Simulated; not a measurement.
# MoKRb2F6, PBE +U: a self-consistent calculation at fixed positions

Program: an electronic-structure code (development build), plane waves with its own PAW datasets. The cell matches entry 1527539 of the Crystallography Open Database, at 1.044 times its volume per atom.

## Input

Lengths are in Å, energies in eV and positions fractional. Keys for the starting density, mixing and convergence are left out.

```yaml
crystal:
  lattice:
    - [0.0, 4.52067357, 4.52067357]
    - [4.52067357, 0.0, 4.52067357]
    - [4.52067357, 4.52067357, 0.0]
  atoms:
    - { symbol: Mo, position: [0.0, 0.0, 0.0] }
    - { symbol: K, position: [0.5, 0.5, 0.5] }
    - { symbol: Rb, position: [0.25, 0.25, 0.25] }
    - { symbol: Rb, position: [0.75, 0.75, 0.75] }
    - { symbol: F, position: [0.773, 0.227, 0.227] }
    - { symbol: F, position: [0.227, 0.773, 0.227] }
    - { symbol: F, position: [0.227, 0.773, 0.773] }
    - { symbol: F, position: [0.773, 0.227, 0.773] }
    - { symbol: F, position: [0.227, 0.227, 0.773] }
    - { symbol: F, position: [0.773, 0.773, 0.227] }
kpoints:
  mp_grid: { grid: [4, 4, 4], shift: [0.0, 0.0, 0.0] }
magnetization:
  spin_polarized: true
scf:
  occupations: { method: cold, width: 0.0566 }
hamiltonian:
  pseudopotentials: { kind: paw }
  xc: pbe
  hubbard:
    projectors: all-electron-ortho-atomic
    sites: [{ species: Mo, l: d, u_eff: 1.35 }]
basis:
  ecutwfc: 420
```

## Result

- Free energy: -17887.4606 eV per cell, -1788.7461 eV per atom (its zero depends on the PAW datasets)
- Energy extrapolated to zero smearing: -17887.4606 eV per cell
- Valence electrons: 83
- k-points at the start of the run: 8
- Spin: collinear
- Total spin moment of the cell: about 3.0 μB

Electrons near each atom are the smooth valence density's integral over a sphere (radii in Å: Mo 1.40, K 1.40, Rb 1.40, F 0.96). The spheres may overlap, only waves up to 11 Å⁻¹ are summed, and the values aren't ionic charges. The spin moments are the program's own, from other spheres that don't overlap.

| Atom | Electrons | Spin moment, μB |
|---|---|---|
| Mo 1 | 12.79 | 1.68 |
| K 2 | 7.95 | 0.00 |
| Rb 3 | 7.43 | 0.00 |
| Rb 4 | 7.43 | 0.00 |
| F 5 | 6.72 | 0.04 |
| F 6 | 6.72 | 0.04 |
| F 7 | 6.72 | 0.04 |
| F 8 | 6.72 | 0.04 |
| F 9 | 6.72 | 0.04 |
| F 10 | 6.72 | 0.04 |

Eigenvalues of the Hubbard occupation matrices (spin up; spin down):

- Mo 1 4d: 0.26 0.26 0.99 0.99 0.99; 0.12 0.12 0.12 0.22 0.22

Long-wave Fourier components of the smooth valence density, as its integral over the cell times exp(-iG·r), in electrons:

| h k l | d, Å | Re | Im |
|---|---|---|---|
| 0 0 1 | 5.220 | 9.54 | 0.00 |
| 0 1 0 | 5.220 | 9.54 | 0.00 |
| 1 0 0 | 5.220 | 9.54 | 0.00 |
| 1 1 1 | 5.220 | 9.54 | 0.00 |
| 0 1 1 | 4.521 | 18.2 | 0.00 |
| 1 0 1 | 4.521 | 18.2 | 0.00 |
| 1 1 0 | 4.521 | 18.2 | 0.00 |
| 0 1 -1 | 3.197 | 12.0 | 0.00 |
| 1 0 -1 | 3.197 | 12.0 | 0.00 |
| 1 1 2 | 3.197 | 12.0 | 0.00 |
| 1 2 1 | 3.197 | 12.0 | 0.00 |
| 1 -1 0 | 3.197 | 12.0 | 0.00 |
| 2 1 1 | 3.197 | 12.0 | 0.00 |
| 0 1 2 | 2.726 | 0.91 | 0.00 |

This state isn't known to be the ground state.
